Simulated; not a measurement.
# FeO3La, PBE +U: a self-consistent calculation at fixed positions

Program: an electronic-structure code (development build), plane waves with its own PAW datasets. The cell is a known structure type with other elements put in, at an estimated volume. It was generated, and needn't be a real material.

## Input

Lengths are in Å, energies in eV and positions fractional. Keys for the starting density, mixing and convergence are left out.

```yaml
crystal:
  lattice:
    - [3.9795469, 0.0, 0.0]
    - [0.0, 3.9795469, 0.0]
    - [0.0, 0.0, 3.9795469]
  symmetry: { detect: false, time_reversal: true }
  atoms:
    - { symbol: Fe, position: [0.0, 0.0, 0.0], spin: 4.0 }
    - { symbol: O, position: [0.5, 0.0, 0.0] }
    - { symbol: O, position: [0.0, 0.5, 0.0] }
    - { symbol: O, position: [0.0, 0.0, 0.5] }
    - { symbol: La, position: [0.5, 0.5, 0.5] }
kpoints:
  mp_grid: { grid: [5, 5, 5], shift: [0.5, 0.5, 0.5] }
magnetization:
  spin_polarized: true
scf:
  occupations: { method: fermi_dirac }
hamiltonian:
  pseudopotentials: { kind: paw }
  xc: pbe
  hubbard:
    sites: [{ species: Fe, l: d, u_eff: 2.78 }]
    projectors: all-electron-ortho-atomic
basis:
  ecutwfc: 420
```

## Result

- Free energy: -12435.4401 eV per cell, -2487.0880 eV per atom (its zero depends on the PAW datasets)
- Energy extrapolated to zero smearing: -12435.4228 eV per cell
- Valence electrons: 45
- k-points at the start of the run: 63
- Spin: collinear
- Total spin moment of the cell: about 3.3 μB

Electrons near each atom are the smooth valence density's integral over a sphere (radii in Å: Fe 1.40, O 0.95, La 1.40). The spheres may overlap, only waves up to 11 Å⁻¹ are summed, and the values aren't ionic charges. The spin moments are the program's own, from other spheres that don't overlap.

| Atom | Electrons | Spin moment, μB |
|---|---|---|
| Fe 1 | 16.17 | 2.94 |
| O 2 | 5.66 | 0.01 |
| O 3 | 5.66 | 0.01 |
| O 4 | 5.65 | -0.01 |
| La 5 | 8.03 | 0.01 |

Eigenvalues of the Hubbard occupation matrices (spin up; spin down):

- Fe 1 3d: 0.82 0.85 0.99 1.00 1.00; 0.09 0.10 0.20 0.22 0.87

Long-wave Fourier components of the smooth valence density, as the integral over the cell of the density times exp(-iG·r), in electrons:

| h k l | d, Å | Re | Im |
|---|---|---|---|
| 0 0 1 | 3.979 | 12.1 | 0.00 |
| 0 1 0 | 3.979 | 12.1 | 0.00 |
| 1 0 0 | 3.979 | 12.1 | 0.00 |
| 0 1 1 | 2.814 | 10.1 | 0.00 |
| 0 1 -1 | 2.814 | 10.1 | 0.00 |
| 1 0 1 | 2.814 | 10.1 | 0.00 |
| 1 0 -1 | 2.814 | 10.1 | 0.00 |
| 1 1 0 | 2.814 | 10.2 | 0.00 |
| 1 -1 0 | 2.814 | 10.0 | 0.00 |
| 1 1 1 | 2.298 | -3.53 | 0.00 |
| 1 1 -1 | 2.298 | -3.53 | 0.00 |
| 1 -1 1 | 2.298 | -3.62 | 0.00 |
| 1 -1 -1 | 2.298 | -3.62 | 0.00 |
| 0 0 2 | 1.990 | 18.6 | 0.00 |

A later search on this cell and these settings reached a state 11 meV per atom lower, so the state above isn't the ground state.
